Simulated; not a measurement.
# Pt4Si4Y2, PBE: a self-consistent calculation at fixed positions

Program: an electronic-structure code (development build), plane waves with its own PAW datasets. The cell is a known structure type with other elements put in, at an estimated volume. It was generated, and needn't be a real material.

## Input

Lengths are in Å, energies in eV and positions fractional. Keys for the starting density, mixing and convergence are left out.

```yaml
crystal:
  lattice:
    - [4.141765, 0.0, 0.0]
    - [0.0, 4.141765, 0.0]
    - [0.0, 0.0, 9.716267]
  atoms:
    - { symbol: Pt, position: [0.0, 0.0, 0.0] }
    - { symbol: Pt, position: [0.5, 0.5, 0.0] }
    - { symbol: Si, position: [0.0, 0.0, 0.5] }
    - { symbol: Si, position: [0.5, 0.5, 0.5] }
    - { symbol: Pt, position: [0.0, 0.5, 0.376] }
    - { symbol: Pt, position: [0.5, 0.0, 0.624] }
    - { symbol: Si, position: [0.0, 0.5, 0.131] }
    - { symbol: Si, position: [0.5, 0.0, 0.869] }
    - { symbol: "Y", position: [0.0, 0.5, 0.744] }
    - { symbol: "Y", position: [0.5, 0.0, 0.256] }
kpoints:
  mp_grid: { grid: [4, 4, 2], shift: [0.0, 0.0, 0.0] }
magnetization:
  spin_polarized: false
scf:
  occupations: { method: gaussian, width: 0.1142 }
  lower_state_search: "off"
hamiltonian:
  pseudopotentials: { kind: paw }
  xc: pbe
basis:
  ecutwfc: 420
```

## Result

- Free energy: -60343.4400 eV per cell, -6034.3440 eV per atom (its zero depends on the PAW datasets)
- Energy extrapolated to zero smearing: -60343.4241 eV per cell
- Valence electrons: 110
- k-points at the start of the run: 12
- Spin: not polarised

Electrons near each atom are the smooth valence density's integral over a sphere (radii in Å: Pt 1.40, Si 1.40, Y 1.40). The spheres may overlap, only waves up to 11 Å⁻¹ are summed, and the values aren't ionic charges.

| Atom | Electrons |
|---|---|
| Pt 1 | 17.29 |
| Pt 2 | 17.29 |
| Si 3 | 3.94 |
| Si 4 | 3.94 |
| Pt 5 | 17.49 |
| Pt 6 | 17.49 |
| Si 7 | 3.97 |
| Si 8 | 3.97 |
| Y 9 | 8.88 |
| Y 10 | 8.88 |

Long-wave Fourier components of the smooth valence density, as its integral over the cell times exp(-iG·r), in electrons:

| h k l | d, Å | Re | Im |
|---|---|---|---|
| 0 0 1 | 9.716 | 6.81 | 0.00 |
| 0 0 2 | 4.858 | 18.3 | 0.00 |
| 0 1 1 | 3.810 | 0.00 | 7.72 |
| 0 1 -1 | 3.810 | 0.00 | -7.72 |
| 1 0 1 | 3.810 | 0.00 | -7.72 |
| 1 0 -1 | 3.810 | 0.00 | 7.72 |
| 0 0 3 | 3.239 | 35.9 | 0.00 |
| 0 1 2 | 3.152 | 0.00 | -19.4 |
| 0 1 -2 | 3.152 | 0.00 | 19.4 |
| 1 0 2 | 3.152 | 0.00 | 19.4 |
| 1 0 -2 | 3.152 | 0.00 | -19.4 |
| 1 1 0 | 2.929 | -9.98 | 0.00 |
| 1 -1 0 | 2.929 | -9.98 | 0.00 |
| 1 1 1 | 2.804 | 32.2 | 0.00 |

This state isn't known to be the ground state.
